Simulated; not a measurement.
# Mg4Te4, PBE: a self-consistent calculation at fixed positions

Program: an electronic-structure code (development build), plane waves with its own PAW datasets. The cell is a known structure type with other elements put in, then strained and with its atoms displaced. It was generated, and needn't be a real material.

## Input

Lengths are in Å, energies in eV and positions fractional. Keys for the starting density, mixing and convergence are left out.

```yaml
crystal:
  lattice:
    - [3.980646, 0.10527, -0.009879]
    - [1.681228, -11.387193, 0.187282]
    - [0.009884, 0.065497, -3.965271]
  atoms:
    - { symbol: Mg, position: [0.174705, 0.651489, 0.752121] }
    - { symbol: Mg, position: [0.815296, 0.35473, 0.24614] }
    - { symbol: Mg, position: [0.298394, 0.409829, 0.746472] }
    - { symbol: Mg, position: [0.725039, 0.585753, 0.26096] }
    - { symbol: Te, position: [0.927243, 0.145284, 0.764357] }
    - { symbol: Te, position: [0.065702, 0.85666, 0.250084] }
    - { symbol: Te, position: [0.547955, 0.844273, 0.742964] }
    - { symbol: Te, position: [0.436723, 0.141939, 0.273324] }
kpoints:
  mp_grid: { grid: [5, 2, 5], shift: [0.5, 0.0, 0.5] }
magnetization:
  spin_polarized: false
scf:
  occupations: { method: methfessel_paxton, width: 0.011 }
  lower_state_search: "off"
hamiltonian:
  pseudopotentials: { kind: paw }
  xc: pbe
basis:
  ecutwfc: 420
```

## Result

- Free energy: -35611.6205 eV per cell, -4451.4526 eV per atom (its zero depends on the PAW datasets)
- Energy extrapolated to zero smearing: -35611.6205 eV per cell
- Valence electrons: 104
- k-points at the start of the run: 26
- Spin: not polarised

Electrons near each atom are the smooth valence density's integral over a sphere (radii in Å: Mg 1.40, Te 1.40). The spheres may overlap, only waves up to 11 Å⁻¹ are summed, and the values aren't ionic charges.

| Atom | Electrons |
|---|---|
| Mg 1 | 9.04 |
| Mg 2 | 9.01 |
| Mg 3 | 8.91 |
| Mg 4 | 8.93 |
| Te 5 | 14.28 |
| Te 6 | 14.28 |
| Te 7 | 14.31 |
| Te 8 | 14.27 |

Long-wave Fourier components of the smooth valence density, as its integral over the cell times exp(-iG·r), in electrons:

| h k l | d, Å | Re | Im |
|---|---|---|---|
| 0 1 0 | 11.423 | 9.04 | 0.67 |
| 0 2 0 | 5.712 | -11.4 | -0.19 |
| 0 0 1 | 3.964 | -1.58 | 0.08 |
| 1 0 0 | 3.953 | 2.46 | -0.11 |
| 1 1 0 | 3.883 | 3.85 | -0.99 |
| 0 3 0 | 3.808 | -25.3 | -3.17 |
| 0 1 -1 | 3.784 | 4.44 | 0.31 |
| 0 1 1 | 3.707 | -4.89 | -0.68 |
| 1 -1 0 | 3.604 | -5.50 | -1.60 |
| 1 2 0 | 3.450 | -0.41 | -0.51 |
| 0 2 -1 | 3.308 | -1.59 | 3.38 |
| 0 2 1 | 3.207 | 1.27 | -2.27 |
| 1 -2 0 | 3.082 | -3.65 | 1.33 |
| 1 3 0 | 2.923 | -1.97 | 2.63 |

This state isn't known to be the ground state.
